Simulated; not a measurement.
# Os2Au, PBE: a self-consistent calculation at fixed positions

Program: an electronic-structure code (development build), plane waves with its own PAW datasets. The cell is a known structure type with other elements put in, at an estimated volume. It was generated, and needn't be a real material.

## Input

Lengths are in Å, energies in eV and positions fractional. Keys for the starting density, mixing and convergence are left out.

```yaml
crystal:
  lattice:
    - [0.0, 3.008926, 0.0]
    - [3.008926, 0.0, 0.0]
    - [1.504463, 1.504463, -5.404174]
  atoms:
    - { symbol: Os, position: [0.34, 0.34, 0.32] }
    - { symbol: Os, position: [0.66, 0.66, 0.68] }
    - { symbol: Au, position: [0.0, 0.0, 0.0] }
kpoints:
  mp_grid: { grid: [6, 6, 4], shift: [0.5, 0.5, 0.5] }
magnetization:
  spin_polarized: false
scf:
  occupations: { method: gaussian, width: 0.2122 }
  lower_state_search: "off"
hamiltonian:
  pseudopotentials: { kind: paw }
  xc: pbe
basis:
  ecutwfc: 420
```

## Result

- Free energy: -35915.9474 eV per cell, -11971.9825 eV per atom (its zero depends on the PAW datasets)
- Energy extrapolated to zero smearing: -35915.9283 eV per cell
- Valence electrons: 51
- k-points at the start of the run: 42
- Spin: not polarised

Electrons near each atom are the smooth valence density's integral over a sphere (radii in Å: Os 1.40, Au 1.40). The spheres may overlap, only waves up to 11 Å⁻¹ are summed, and the values aren't ionic charges.

| Atom | Electrons |
|---|---|
| Os 1 | 14.63 |
| Os 2 | 14.63 |
| Au 3 | 18.16 |

Long-wave Fourier components of the smooth valence density, as its integral over the cell times exp(-iG·r), in electrons:

| h k l | d, Å | Re | Im |
|---|---|---|---|
| 0 0 1 | 5.404 | 4.86 | 0.00 |
| 0 1 0 | 2.899 | 2.03 | 0.00 |
| 0 1 1 | 2.899 | 2.03 | 0.00 |
| 1 0 0 | 2.899 | 2.03 | 0.00 |
| 1 0 1 | 2.899 | 2.03 | 0.00 |
| 0 0 2 | 2.702 | 0.38 | 0.00 |
| 0 1 2 | 2.309 | 21.5 | 0.00 |
| 0 1 -1 | 2.309 | 21.5 | 0.00 |
| 1 0 2 | 2.309 | 21.5 | 0.00 |
| 1 0 -1 | 2.309 | 21.5 | 0.00 |
| 1 1 1 | 2.128 | 19.0 | 0.00 |
| 1 -1 0 | 2.128 | 19.0 | 0.00 |
| 1 1 0 | 1.980 | 2.66 | 0.00 |
| 1 1 2 | 1.980 | 2.66 | 0.00 |

This state isn't known to be the ground state.
